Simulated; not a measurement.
# Ge4Ba2, PBE: a self-consistent calculation at fixed positions

Program: an electronic-structure code (development build), plane waves with its own PAW datasets. The cell is strained, with displaced atoms. It was generated, and needn't be a real material.

## Input

Lengths are in Å, energies in eV and positions fractional. Keys for the starting density, mixing and convergence are left out.

```yaml
crystal:
  lattice:
    - [0.017484, 4.643989, -0.008106]
    - [4.921238, 0.017484, -0.035823]
    - [2.52471, 2.34326, -7.422606]
  atoms:
    - { symbol: Ge, position: [0.400056, 0.408759, 0.159841] }
    - { symbol: Ge, position: [0.161336, 0.662897, 0.67438] }
    - { symbol: Ge, position: [0.325033, 0.813996, 0.343631] }
    - { symbol: Ge, position: [0.570506, 0.598949, 0.824366] }
    - { symbol: Ba, position: [0.988665, 0.012226, 0.990056] }
    - { symbol: Ba, position: [0.778908, 0.258977, 0.50575] }
kpoints:
  mp_grid: { grid: [4, 4, 3], shift: [0.5, 0.0, 0.0] }
magnetization:
  spin_polarized: false
scf:
  occupations: { method: cold, width: 0.0609 }
  lower_state_search: "off"
hamiltonian:
  pseudopotentials: { kind: paw }
  xc: pbe
basis:
  ecutwfc: 420
```

## Result

- Free energy: -29081.9152 eV per cell, -4846.9859 eV per atom (its zero depends on the PAW datasets)
- Energy extrapolated to zero smearing: -29081.9154 eV per cell
- Valence electrons: 76
- k-points at the start of the run: 24
- Spin: not polarised

Electrons near each atom are the smooth valence density's integral over a sphere (radii in Å: Ge 1.40, Ba 1.40). The spheres may overlap, only waves up to 11 Å⁻¹ are summed, and the values aren't ionic charges.

| Atom | Electrons |
|---|---|
| Ge 1 | 12.83 |
| Ge 2 | 13.01 |
| Ge 3 | 12.84 |
| Ge 4 | 12.99 |
| Ba 5 | 7.37 |
| Ba 6 | 7.40 |

Long-wave Fourier components of the smooth valence density, as its integral over the cell times exp(-iG·r), in electrons:

| h k l | d, Å | Re | Im |
|---|---|---|---|
| 0 0 1 | 7.400 | -0.34 | 2.16 |
| 0 1 1 | 4.690 | -14.2 | -14.5 |
| 0 1 0 | 4.649 | -15.2 | 14.8 |
| 1 0 1 | 4.435 | -15.1 | 12.2 |
| 1 0 0 | 4.427 | -12.1 | -15.8 |
| 0 0 2 | 3.700 | -12.1 | 0.34 |
| 0 1 2 | 3.510 | 2.48 | -4.88 |
| 0 1 -1 | 3.458 | 6.12 | 2.35 |
| 1 1 1 | 3.390 | 0.00 | 2.58 |
| 1 0 2 | 3.387 | 5.10 | 4.65 |
| 1 0 -1 | 3.376 | 3.83 | -3.62 |
| 1 -1 0 | 3.365 | -0.18 | 4.14 |
| 1 1 2 | 3.097 | 27.0 | 1.18 |
| 1 -1 -1 | 3.072 | 27.0 | 0.96 |

This state isn't known to be the ground state.
